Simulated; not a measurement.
# O3YCa, r2SCAN: a self-consistent calculation at fixed positions

Program: an electronic-structure code (development build), plane waves with its own PAW datasets. The cell is a known structure type with other elements put in, then strained and with its atoms displaced. It was generated, and needn't be a real material.

## Input

Lengths are in Å, energies in eV and positions fractional. Keys for the starting density, mixing and convergence are left out.

```yaml
crystal:
  lattice:
    - [4.290126, 0.008288, -0.035285]
    - [0.008288, 4.215126, 0.031209]
    - [-0.035285, 0.031209, 4.251299]
  atoms:
    - { symbol: O, position: [0.492734, 0.495204, 0.006782] }
    - { symbol: O, position: [0.002688, 0.495899, 0.510347] }
    - { symbol: O, position: [0.491745, 0.009043, 0.499629] }
    - { symbol: "Y", position: [0.505259, 0.493628, 0.501384] }
    - { symbol: Ca, position: [0.995923, 0.022049, 0.004141] }
kpoints:
  mp_grid: { grid: [4, 4, 4], shift: [0.5, 0.0, 0.5] }
magnetization:
  spin_polarized: false
scf:
  occupations: { method: fermi_dirac }
  lower_state_search: "off"
hamiltonian:
  pseudopotentials: { kind: paw }
  xc: r2scan
basis:
  ecutwfc: 500
```

## Result

- Free energy: -7392.2656 eV per cell, -1478.4531 eV per atom (its zero depends on the PAW datasets)
- Energy extrapolated to zero smearing: -7392.1704 eV per cell
- Valence electrons: 39
- k-points at the start of the run: 32
- Spin: not polarised

Electrons near each atom are the smooth valence density's integral over a sphere (radii in Å: O 0.95, Y 1.40, Ca 1.40). The spheres may overlap, only waves up to 11 Å⁻¹ are summed, and the values aren't ionic charges.

| Atom | Electrons |
|---|---|
| O 1 | 5.66 |
| O 2 | 5.65 |
| O 3 | 5.65 |
| Y 4 | 9.55 |
| Ca 5 | 8.16 |

Long-wave Fourier components of the smooth valence density, as its integral over the cell times exp(-iG·r), in electrons:

| h k l | d, Å | Re | Im |
|---|---|---|---|
| 1 0 0 | 4.290 | -5.66 | -0.20 |
| 0 0 1 | 4.250 | -5.65 | -0.01 |
| 0 1 0 | 4.215 | -5.73 | -1.87 |
| 1 0 -1 | 3.045 | 6.38 | -0.25 |
| 0 1 1 | 3.015 | 6.28 | -0.63 |
| 1 1 0 | 3.013 | 6.29 | -0.28 |
| 1 -1 0 | 3.000 | 6.25 | 0.29 |
| 1 0 1 | 2.995 | 6.26 | 0.38 |
| 0 1 -1 | 2.971 | 6.20 | -0.02 |
| 1 -1 -1 | 2.477 | 12.1 | 1.88 |
| 1 1 -1 | 2.459 | 12.0 | 0.25 |
| 1 1 1 | 2.457 | 12.0 | -0.73 |
| 1 -1 1 | 2.426 | 11.9 | 0.87 |
| 2 0 0 | 2.145 | 17.2 | 0.51 |

This state isn't known to be the ground state.
